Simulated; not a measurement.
# KFe, a composed functional: a self-consistent calculation at fixed positions

Program: an electronic-structure code (development build), plane waves with its own PAW datasets. The cell is a known structure type with other elements put in, at an estimated volume. It was generated, and needn't be a real material.

## Input

Lengths are in Å, energies in eV and positions fractional. Keys for the starting density, mixing and convergence are left out.

```yaml
crystal:
  lattice:
    - [0.0, 2.992947, 2.992947]
    - [2.992947, 0.0, 2.992947]
    - [2.992947, 2.992947, 0.0]
  atoms:
    - { symbol: K, position: [0.0, 0.0, 0.0] }
    - { symbol: Fe, position: [0.5, 0.5, 0.5] }
kpoints:
  mp_grid: { grid: [5, 5, 5], shift: [0.0, 0.0, 0.0] }
magnetization:
  spin_polarized: false
scf:
  occupations: { method: fermi_dirac, width: 0.1147 }
  lower_state_search: "off"
hamiltonian:
  pseudopotentials: { kind: paw }
  xc: { exchange: { b88: 0.36, rpw86: 0.64 }, correlation: lda }
basis:
  ecutwfc: 420
```

## Result

- Free energy: -6094.0819 eV per cell, -3047.0410 eV per atom (its zero depends on the PAW datasets)
- Energy extrapolated to zero smearing: -6093.8256 eV per cell
- Valence electrons: 25
- k-points at the start of the run: 10
- Spin: not polarised

Electrons near each atom are the smooth valence density's integral over a sphere (radii in Å: K 1.40, Fe 1.40). The spheres may overlap, only waves up to 11 Å⁻¹ are summed, and the values aren't ionic charges.

| Atom | Electrons |
|---|---|
| K 1 | 7.98 |
| Fe 2 | 15.19 |

Long-wave Fourier components of the smooth valence density, as its integral over the cell times exp(-iG·r), in electrons:

| h k l | d, Å | Re | Im |
|---|---|---|---|
| 0 0 1 | 3.456 | -6.69 | 0.00 |
| 0 1 0 | 3.456 | -6.69 | 0.00 |
| 1 0 0 | 3.456 | -6.69 | 0.00 |
| 1 1 1 | 3.456 | -6.69 | 0.00 |
| 0 1 1 | 2.993 | 16.5 | 0.00 |
| 1 0 1 | 2.993 | 16.5 | 0.00 |
| 1 1 0 | 2.993 | 16.5 | 0.00 |
| 0 1 -1 | 2.116 | 12.3 | 0.00 |
| 1 0 -1 | 2.116 | 12.3 | 0.00 |
| 1 1 2 | 2.116 | 12.3 | 0.00 |
| 1 2 1 | 2.116 | 12.3 | 0.00 |
| 1 -1 0 | 2.116 | 12.3 | 0.00 |
| 2 1 1 | 2.116 | 12.3 | 0.00 |
| 0 1 2 | 1.805 | -5.28 | 0.00 |

This state isn't known to be the ground state.
